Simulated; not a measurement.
# Zr2As2Rh, PBE: a self-consistent calculation at fixed positions

Program: an electronic-structure code (development build), plane waves with its own PAW datasets. The cell is a known structure type with other elements put in, at an estimated volume. It was generated, and needn't be a real material.

## Input

Lengths are in Å, energies in eV and positions fractional. Keys for the starting density, mixing and convergence are left out.

```yaml
crystal:
  lattice:
    - [4.246492, 0.0, 0.0]
    - [-2.123246, 3.677572, 0.0]
    - [0.0, 0.0, 6.808476]
  atoms:
    - { symbol: Zr, position: [0.3333, 0.6667, 0.36944] }
    - { symbol: Zr, position: [0.6667, 0.3333, 0.63056] }
    - { symbol: As, position: [0.3333, 0.6667, 0.76793] }
    - { symbol: As, position: [0.6667, 0.3333, 0.23207] }
    - { symbol: Rh, position: [0.0, 0.0, 0.0] }
kpoints:
  mp_grid: { grid: [5, 5, 3], shift: [0.0, 0.0, 0.5] }
magnetization:
  spin_polarized: false
scf:
  occupations: { method: fermi_dirac }
  lower_state_search: "off"
hamiltonian:
  pseudopotentials: { kind: paw }
  xc: pbe
basis:
  ecutwfc: 420
```

## Result

- Free energy: -24484.1687 eV per cell, -4896.8337 eV per atom (its zero depends on the PAW datasets)
- Energy extrapolated to zero smearing: -24484.0937 eV per cell
- Valence electrons: 71
- k-points at the start of the run: 24
- Spin: not polarised

Electrons near each atom are the smooth valence density's integral over a sphere (radii in Å: Zr 1.40, As 1.40, Rh 1.40). The spheres may overlap, only waves up to 11 Å⁻¹ are summed, and the values aren't ionic charges.

| Atom | Electrons |
|---|---|
| Zr 1 | 10.21 |
| Zr 2 | 10.21 |
| As 3 | 14.29 |
| As 4 | 14.29 |
| Rh 5 | 15.85 |

Long-wave Fourier components of the smooth valence density, as its integral over the cell times exp(-iG·r), in electrons:

| h k l | d, Å | Re | Im |
|---|---|---|---|
| 0 0 1 | 6.809 | 4.53 | 0.00 |
| 0 1 0 | 3.678 | -6.21 | 0.00 |
| 1 0 0 | 3.678 | -6.21 | 0.00 |
| 1 -1 0 | 3.678 | -6.23 | 0.00 |
| 0 0 2 | 3.404 | -10.2 | 0.00 |
| 1 0 1 | 3.236 | 24.7 | 0.00 |
| 1 0 -1 | 3.236 | 4.53 | 0.00 |
| 0 1 1 | 3.236 | 4.53 | 0.00 |
| 0 1 -1 | 3.236 | 24.7 | 0.00 |
| 1 -1 1 | 3.236 | 4.54 | 0.00 |
| 1 -1 -1 | 3.236 | 24.7 | 0.00 |
| 0 1 2 | 2.498 | 6.49 | 0.00 |
| 0 1 -2 | 2.498 | 29.2 | 0.00 |
| 1 0 2 | 2.498 | 29.2 | 0.00 |

This state isn't known to be the ground state.
